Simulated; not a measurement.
# Cl3SrHf, a composed functional: a self-consistent calculation at fixed positions

Program: an electronic-structure code (development build), plane waves with its own PAW datasets. The cell is a known structure type with other elements put in, at an estimated volume. It was generated, and needn't be a real material.

## Input

Lengths are in Å, energies in eV and positions fractional. Keys for the starting density, mixing and convergence are left out.

```yaml
crystal:
  lattice:
    - [4.906931, 0.0, 0.0]
    - [0.0, 4.906931, 0.0]
    - [0.0, 0.0, 4.906931]
  atoms:
    - { symbol: Cl, position: [0.5, 0.0, 0.0] }
    - { symbol: Cl, position: [0.0, 0.5, 0.0] }
    - { symbol: Cl, position: [0.0, 0.0, 0.5] }
    - { symbol: Sr, position: [0.5, 0.5, 0.5] }
    - { symbol: Hf, position: [0.0, 0.0, 0.0] }
kpoints:
  mp_grid: { grid: [4, 4, 4], shift: [0.5, 0.5, 0.5] }
magnetization:
  spin_polarized: false
scf:
  occupations: { method: gaussian, width: 0.0427 }
  lower_state_search: "off"
hamiltonian:
  pseudopotentials: { kind: paw }
  xc:
    exchange: { pbe: { weight: 1.0, kappa: 1.247, mu: 0.1212 } }
    correlation: lda
basis:
  ecutwfc: 420
```

## Result

- Free energy: -22429.8011 eV per cell, -4485.9602 eV per atom (its zero depends on the PAW datasets)
- Energy extrapolated to zero smearing: -22429.7962 eV per cell
- Valence electrons: 57
- k-points at the start of the run: 4
- Spin: not polarised

Electrons near each atom are the smooth valence density's integral over a sphere (radii in Å: Cl 1.28, Sr 1.40, Hf 1.40). The spheres may overlap, only waves up to 11 Å⁻¹ are summed, and the values aren't ionic charges.

| Atom | Electrons |
|---|---|
| Cl 1 | 6.40 |
| Cl 2 | 6.40 |
| Cl 3 | 6.40 |
| Sr 4 | 7.95 |
| Hf 5 | 24.39 |

Long-wave Fourier components of the smooth valence density, as its integral over the cell times exp(-iG·r), in electrons:

| h k l | d, Å | Re | Im |
|---|---|---|---|
| 0 0 1 | 4.907 | 20.5 | 0.00 |
| 0 1 0 | 4.907 | 20.5 | 0.00 |
| 1 0 0 | 4.907 | 20.5 | 0.00 |
| 0 1 1 | 3.470 | 20.2 | 0.00 |
| 0 1 -1 | 3.470 | 20.2 | 0.00 |
| 1 0 1 | 3.470 | 20.2 | 0.00 |
| 1 0 -1 | 3.470 | 20.2 | 0.00 |
| 1 1 0 | 3.470 | 20.2 | 0.00 |
| 1 -1 0 | 3.470 | 20.2 | 0.00 |
| 1 1 1 | 2.833 | 2.79 | 0.00 |
| 1 1 -1 | 2.833 | 2.79 | 0.00 |
| 1 -1 1 | 2.833 | 2.79 | 0.00 |
| 1 -1 -1 | 2.833 | 2.79 | 0.00 |
| 0 0 2 | 2.454 | 25.8 | 0.00 |

This state isn't known to be the ground state.
